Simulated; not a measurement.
# K2In2Te4, r2SCAN: a self-consistent calculation at fixed positions

Program: an electronic-structure code (development build), plane waves with its own PAW datasets. The cell is strained, with displaced atoms. It was generated, and needn't be a real material.

## Input

Lengths are in Å, energies in eV and positions fractional. Keys for the starting density, mixing and convergence are left out.

```yaml
crystal:
  lattice:
    - [-4.270377, 4.224666, 3.436732]
    - [4.415059, -4.236263, 3.620495]
    - [4.097565, 4.063451, -3.450368]
  atoms:
    - { symbol: K, position: [0.196782, 0.265223, 0.959153] }
    - { symbol: K, position: [0.754742, 0.769593, 0.022413] }
    - { symbol: In, position: [0.746359, 0.203988, 0.512654] }
    - { symbol: In, position: [0.230963, 0.731684, 0.472533] }
    - { symbol: Te, position: [0.208585, 0.366256, 0.535169] }
    - { symbol: Te, position: [0.324862, 0.826485, 0.110136] }
    - { symbol: Te, position: [0.836223, 0.678427, 0.542087] }
    - { symbol: Te, position: [0.671669, 0.192741, 0.830531] }
kpoints:
  mp_grid: { grid: [4, 3, 3], shift: [0.5, 0.0, 0.0] }
magnetization:
  spin_polarized: false
scf:
  occupations: { method: fermi_dirac }
  lower_state_search: "off"
hamiltonian:
  pseudopotentials: { kind: paw }
  xc: r2scan
basis:
  ecutwfc: 500
```

## Result

- Free energy: -42292.8189 eV per cell, -5286.6024 eV per atom (its zero depends on the PAW datasets)
- Energy extrapolated to zero smearing: -42292.8189 eV per cell
- Valence electrons: 108
- k-points at the start of the run: 18
- Spin: not polarised

Electrons near each atom are the smooth valence density's integral over a sphere (radii in Å: K 1.40, In 1.40, Te 1.40). The spheres may overlap, only waves up to 11 Å⁻¹ are summed, and the values aren't ionic charges.

| Atom | Electrons |
|---|---|
| K 1 | 7.88 |
| K 2 | 7.85 |
| In 3 | 11.70 |
| In 4 | 11.48 |
| Te 5 | 14.25 |
| Te 6 | 14.18 |
| Te 7 | 14.18 |
| Te 8 | 14.39 |

Long-wave Fourier components of the smooth valence density, as the integral over the cell of the density times exp(-iG·r), in electrons:

| h k l | d, Å | Re | Im |
|---|---|---|---|
| 1 -1 0 | 6.058 | -19.8 | 4.65 |
| 0 0 1 | 5.815 | -16.6 | 9.61 |
| 0 1 0 | 5.539 | -1.86 | 1.81 |
| 0 1 -1 | 5.375 | -3.22 | 4.17 |
| 1 0 0 | 5.364 | 1.56 | -1.10 |
| 1 0 -1 | 5.324 | 1.73 | -2.84 |
| 1 -1 -1 | 4.251 | 1.80 | -2.03 |
| 1 -1 1 | 4.141 | 3.62 | 1.67 |
| 1 1 -1 | 3.526 | 14.2 | -9.47 |
| 1 -2 0 | 3.432 | -33.3 | -3.40 |
| 1 -2 1 | 3.363 | 32.3 | -2.15 |
| 0 1 1 | 3.338 | 32.9 | -1.60 |
| 2 -1 -1 | 3.325 | -24.4 | -0.93 |
| 2 -1 0 | 3.308 | 30.9 | -0.32 |

This state isn't known to be the ground state.
